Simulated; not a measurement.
# Ba2S4Co2, a composed functional: a self-consistent calculation at fixed positions

Program: an electronic-structure code (development build), plane waves with its own PAW datasets. The cell is a crystal's, with a point defect. It was generated, and needn't be a real material.

## Input

Lengths are in Å, energies in eV and positions fractional. Keys for the starting density, mixing and convergence are left out.

```yaml
crystal:
  lattice:
    - [4.583005, 0.000931, 0.000629]
    - [0.000931, 4.586769, 0.00143]
    - [0.001232, 0.0028, 8.961881]
  atoms:
    - { symbol: Ba, position: [0.269618, 0.255609, 0.706126] }
    - { symbol: Ba, position: [0.744543, 0.791563, 0.302644] }
    - { symbol: S, position: [0.248831, 0.26242, 0.098671] }
    - { symbol: Co, position: [0.788675, 0.685492, 0.9339] }
    - { symbol: S, position: [0.20387, 0.216932, 0.364245] }
    - { symbol: Co, position: [0.763246, 0.787525, 0.635843] }
    - { symbol: S, position: [0.73326, 0.274768, 0.994141] }
    - { symbol: S, position: [0.269297, 0.74739, 0.044305] }
kpoints:
  mp_grid: { grid: [4, 4, 2], shift: [0.5, 0.5, 0.0] }
magnetization:
  spin_polarized: false
scf:
  occupations: { method: methfessel_paxton, width: 0.0371 }
  lower_state_search: "off"
hamiltonian:
  pseudopotentials: { kind: paw }
  xc: { exchange: { slater: 0.71, pbe: 0.29 }, correlation: pbe }
basis:
  ecutwfc: 420
```

## Result

- Free energy: -25156.4703 eV per cell, -3144.5588 eV per atom (its zero depends on the PAW datasets)
- Energy extrapolated to zero smearing: -25156.4696 eV per cell
- Valence electrons: 78
- k-points at the start of the run: 16
- Spin: not polarised

Electrons near each atom are the smooth valence density's integral over a sphere (radii in Å: Ba 1.40, S 1.32, Co 1.39). The spheres may overlap, only waves up to 11 Å⁻¹ are summed, and the values aren't ionic charges.

| Atom | Electrons |
|---|---|
| Ba 1 | 7.35 |
| Ba 2 | 7.38 |
| S 3 | 5.31 |
| Co 4 | 16.79 |
| S 5 | 5.21 |
| Co 6 | 16.14 |
| S 7 | 5.50 |
| S 8 | 5.30 |

Long-wave Fourier components of the smooth valence density, as its integral over the cell times exp(-iG·r), in electrons:

| h k l | d, Å | Re | Im |
|---|---|---|---|
| 0 0 1 | 8.962 | 10.5 | 10.5 |
| 0 1 0 | 4.587 | -1.19 | 19.5 |
| 1 0 0 | 4.583 | 4.17 | 21.0 |
| 0 0 2 | 4.481 | 6.57 | -4.71 |
| 0 1 1 | 4.084 | -18.8 | 0.32 |
| 0 1 -1 | 4.082 | 0.43 | 3.77 |
| 1 0 1 | 4.081 | -11.4 | 3.73 |
| 1 0 -1 | 4.080 | 13.4 | 1.60 |
| 1 1 0 | 3.243 | -32.5 | 1.74 |
| 1 -1 0 | 3.241 | 30.9 | -5.04 |
| 0 1 2 | 3.206 | -3.78 | 0.33 |
| 1 0 2 | 3.204 | -0.45 | 9.21 |
| 0 1 -2 | 3.204 | -6.65 | 11.1 |
| 1 0 -2 | 3.204 | 4.01 | 4.48 |

This state isn't known to be the ground state.
